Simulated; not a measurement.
# Rh2F12La, PBEsol: a self-consistent calculation at fixed positions

Program: an electronic-structure code (development build), plane waves with its own PAW datasets. The cell is a slab in vacuum. It was generated, and needn't be a real material.

## Input

Lengths are in Å, energies in eV and positions fractional. Keys for the starting density, mixing and convergence are left out.

```yaml
crystal:
  lattice:
    - [5.111032, 0.0, 0.0]
    - [-0.174253, 10.039178, 0.0]
    - [0.0, 0.0, 12.268885]
  atoms:
    - { symbol: Rh, position: [0.023141, 0.613381, 0.167157] }
    - { symbol: Rh, position: [0.4863, 0.158893, 0.178285] }
    - { symbol: F, position: [0.267342, 0.550314, 0.261007] }
    - { symbol: F, position: [0.756772, 0.214939, 0.091451] }
    - { symbol: F, position: [0.717302, 0.684497, 0.075128] }
    - { symbol: F, position: [0.243172, 0.078936, 0.284515] }
    - { symbol: F, position: [0.002048, 0.76186, 0.246176] }
    - { symbol: F, position: [0.50629, 0.99089, 0.114528] }
    - { symbol: F, position: [0.010722, 0.444352, 0.082098] }
    - { symbol: F, position: [0.521392, 0.326185, 0.257113] }
    - { symbol: La, position: [0.009711, 0.951275, 0.088034] }
    - { symbol: F, position: [0.244971, 0.675425, 0.076365] }
    - { symbol: F, position: [0.220824, 0.213934, 0.091179] }
    - { symbol: F, position: [0.770207, 0.547124, 0.256892] }
    - { symbol: F, position: [0.774819, 0.076115, 0.285288] }
kpoints:
  mp_grid: { grid: [4, 2, 1], shift: [0.5, 0.0, 0.0] }
magnetization:
  spin_polarized: false
scf:
  occupations: { method: fermi_dirac }
  lower_state_search: "off"
hamiltonian:
  pseudopotentials: { kind: paw }
  xc: pbesol
basis:
  ecutwfc: 420
```

## Result

- Free energy: -28435.3438 eV per cell, -1895.6896 eV per atom (its zero depends on the PAW datasets)
- Energy extrapolated to zero smearing: -28435.0686 eV per cell
- Valence electrons: 129
- k-points at the start of the run: 4
- Spin: not polarised

Electrons near each atom are the smooth valence density's integral over a sphere (radii in Å: Rh 1.40, F 0.96, La 1.40). The spheres may overlap, only waves up to 11 Å⁻¹ are summed, and the values aren't ionic charges.

| Atom | Electrons |
|---|---|
| Rh 1 | 17.96 |
| Rh 2 | 17.21 |
| F 3 | 6.64 |
| F 4 | 6.69 |
| F 5 | 6.61 |
| F 6 | 6.60 |
| F 7 | 6.74 |
| F 8 | 6.76 |
| F 9 | 6.57 |
| F 10 | 6.56 |
| La 11 | 7.89 |
| F 12 | 6.81 |
| F 13 | 6.69 |
| F 14 | 6.65 |
| F 15 | 6.56 |

Long-wave Fourier components of the smooth valence density, as its integral over the cell times exp(-iG·r), in electrons:

| h k l | d, Å | Re | Im |
|---|---|---|---|
| 0 0 1 | 12.269 | 54.6 | -97.3 |
| 0 1 0 | 10.039 | -0.77 | -4.84 |
| 0 1 1 | 7.770 | -5.67 | 2.73 |
| 0 1 -1 | 7.770 | 5.21 | -0.35 |
| 0 0 2 | 6.134 | -34.0 | -59.0 |
| 0 1 2 | 5.235 | 3.57 | 5.89 |
| 0 1 -2 | 5.235 | 3.39 | 4.27 |
| 1 0 0 | 5.110 | 8.53 | -2.96 |
| 0 2 0 | 5.020 | 1.07 | -44.7 |
| 1 0 1 | 4.717 | 5.16 | -5.37 |
| 1 0 -1 | 4.717 | 9.68 | 1.78 |
| 0 2 1 | 4.646 | -43.7 | -19.1 |
| 0 2 -1 | 4.646 | 29.9 | -11.9 |
| 1 -1 0 | 4.587 | -19.3 | -27.0 |

This state isn't known to be the ground state.
